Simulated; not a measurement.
# BaAg2Hf2, PBE: a self-consistent calculation at fixed positions

Program: an electronic-structure code (development build), plane waves with its own PAW datasets. The cell is a known structure type with other elements put in, at an estimated volume, with no exact symmetry. It was generated, and needn't be a real material.

## Input

Lengths are in Å, energies in eV and positions fractional. Keys for the starting density, mixing and convergence are left out.

```yaml
crystal:
  lattice:
    - [-0.01463898, 4.68916009, -0.03269248]
    - [4.69185777, -0.01463898, -0.02877597]
    - [2.37256036, 2.37583131, -5.40911542]
  atoms:
    - { symbol: Ba, position: [0.010312, 0.022985, 0.989976] }
    - { symbol: Ag, position: [0.727609, 0.249728, 0.519156] }
    - { symbol: Ag, position: [0.268697, 0.755947, 0.475286] }
    - { symbol: Hf, position: [0.338961, 0.378204, 0.251932] }
    - { symbol: Hf, position: [0.627687, 0.621263, 0.739754] }
kpoints:
  mp_grid: { grid: [4, 4, 4], shift: [0.5, 0.5, 0.0] }
magnetization:
  spin_polarized: false
scf:
  occupations: { method: fermi_dirac }
  lower_state_search: "off"
hamiltonian:
  pseudopotentials: { kind: paw }
  xc: pbe
basis:
  ecutwfc: 420
```

## Result

- Free energy: -52570.1695 eV per cell, -10514.0339 eV per atom (its zero depends on the PAW datasets)
- Energy extrapolated to zero smearing: -52570.0753 eV per cell
- Valence electrons: 100
- k-points at the start of the run: 32
- Spin: not polarised

Electrons near each atom are the smooth valence density's integral over a sphere (radii in Å: Ba 1.40, Ag 1.40, Hf 1.40). The spheres may overlap, only waves up to 11 Å⁻¹ are summed, and the values aren't ionic charges.

| Atom | Electrons |
|---|---|
| Ba 1 | 7.46 |
| Ag 2 | 18.37 |
| Ag 3 | 18.35 |
| Hf 4 | 24.09 |
| Hf 5 | 24.11 |

Long-wave Fourier components of the smooth valence density, as its integral over the cell times exp(-iG·r), in electrons:

| h k l | d, Å | Re | Im |
|---|---|---|---|
| 0 0 1 | 5.378 | -27.5 | -0.17 |
| 1 0 1 | 4.321 | -26.3 | -4.19 |
| 0 1 1 | 4.320 | -18.5 | -1.24 |
| 0 1 0 | 4.281 | -24.0 | -0.86 |
| 1 0 0 | 4.276 | -23.9 | -3.10 |
| 1 -1 0 | 3.327 | 13.7 | 3.31 |
| 1 1 1 | 3.306 | 13.6 | 4.01 |
| 1 0 2 | 2.868 | 29.0 | 3.89 |
| 0 1 2 | 2.866 | 22.8 | 1.23 |
| 1 1 2 | 2.840 | 27.7 | 0.57 |
| 0 1 -1 | 2.832 | 23.1 | -1.08 |
| 1 -1 1 | 2.831 | 30.4 | 2.00 |
| 1 0 -1 | 2.829 | 36.1 | 1.68 |
| 1 -1 -1 | 2.828 | 20.3 | -0.14 |

This state isn't known to be the ground state.
